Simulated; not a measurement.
# S4ClBr3Sb4, r2SCAN: a self-consistent calculation at fixed positions

Program: an electronic-structure code (development build), plane waves with its own PAW datasets. The cell is a crystal's, with a point defect. It was generated, and needn't be a real material.

## Input

Lengths are in Å, energies in eV and positions fractional. Keys for the starting density, mixing and convergence are left out.

```yaml
crystal:
  lattice:
    - [8.061169, 0.195785, 0.119062]
    - [0.231599, 9.465924, -0.15286]
    - [0.057353, -0.062247, 3.842022]
  atoms:
    - { symbol: S, position: [0.825674, 0.085694, 0.241441] }
    - { symbol: S, position: [0.16357, 0.923899, 0.776509] }
    - { symbol: S, position: [0.324392, 0.419656, 0.213792] }
    - { symbol: S, position: [0.674489, 0.579314, 0.777638] }
    - { symbol: Cl, position: [0.512347, 0.835645, 0.304805] }
    - { symbol: Br, position: [0.495214, 0.171787, 0.783132] }
    - { symbol: Br, position: [0.009605, 0.671065, 0.282289] }
    - { symbol: Br, position: [0.985099, 0.335154, 0.770633] }
    - { symbol: Sb, position: [0.118814, 0.146668, 0.266703] }
    - { symbol: Sb, position: [0.851898, 0.865334, 0.75277] }
    - { symbol: Sb, position: [0.634581, 0.365227, 0.240648] }
    - { symbol: Sb, position: [0.386241, 0.642854, 0.765368] }
kpoints:
  mp_grid: { grid: [3, 2, 5], shift: [0.0, 0.0, 0.5] }
magnetization:
  spin_polarized: false
scf:
  occupations: { method: fermi_dirac }
  lower_state_search: "off"
hamiltonian:
  pseudopotentials: { kind: paw }
  xc: r2scan
basis:
  ecutwfc: 500
```

## Result

- Free energy: -39086.0881 eV per cell, -3257.1740 eV per atom (its zero depends on the PAW datasets)
- Energy extrapolated to zero smearing: -39086.0879 eV per cell
- Valence electrons: 112
- k-points at the start of the run: 16
- Spin: not polarised

Electrons near each atom are the smooth valence density's integral over a sphere (radii in Å: S 1.32, Cl 1.28, Br 1.40, Sb 1.40). The spheres may overlap, only waves up to 11 Å⁻¹ are summed, and the values aren't ionic charges.

| Atom | Electrons |
|---|---|
| S 1 | 5.30 |
| S 2 | 5.21 |
| S 3 | 5.22 |
| S 4 | 5.33 |
| Cl 5 | 6.17 |
| Br 6 | 6.07 |
| Br 7 | 6.08 |
| Br 8 | 6.12 |
| Sb 9 | 12.87 |
| Sb 10 | 12.78 |
| Sb 11 | 12.83 |
| Sb 12 | 12.86 |

Long-wave Fourier components of the smooth valence density, as its integral over the cell times exp(-iG·r), in electrons:

| h k l | d, Å | Re | Im |
|---|---|---|---|
| 0 1 0 | 9.454 | -0.20 | -0.42 |
| 1 0 0 | 8.051 | -1.03 | 3.54 |
| 1 1 0 | 6.285 | 18.5 | -2.38 |
| 1 -1 0 | 5.985 | 19.6 | 3.35 |
| 0 2 0 | 4.727 | -9.54 | 1.07 |
| 1 2 0 | 4.167 | -19.8 | 0.26 |
| 2 0 0 | 4.026 | 6.94 | -0.97 |
| 1 -2 0 | 3.991 | 19.8 | 1.90 |
| 0 0 1 | 3.839 | 1.89 | -0.31 |
| 2 1 0 | 3.772 | -24.2 | 0.03 |
| 2 -1 0 | 3.639 | 22.3 | 0.01 |
| 0 1 -1 | 3.599 | 21.5 | -2.19 |
| 0 1 1 | 3.516 | -25.7 | -1.11 |
| 1 0 1 | 3.508 | -2.51 | -1.48 |

This state isn't known to be the ground state.
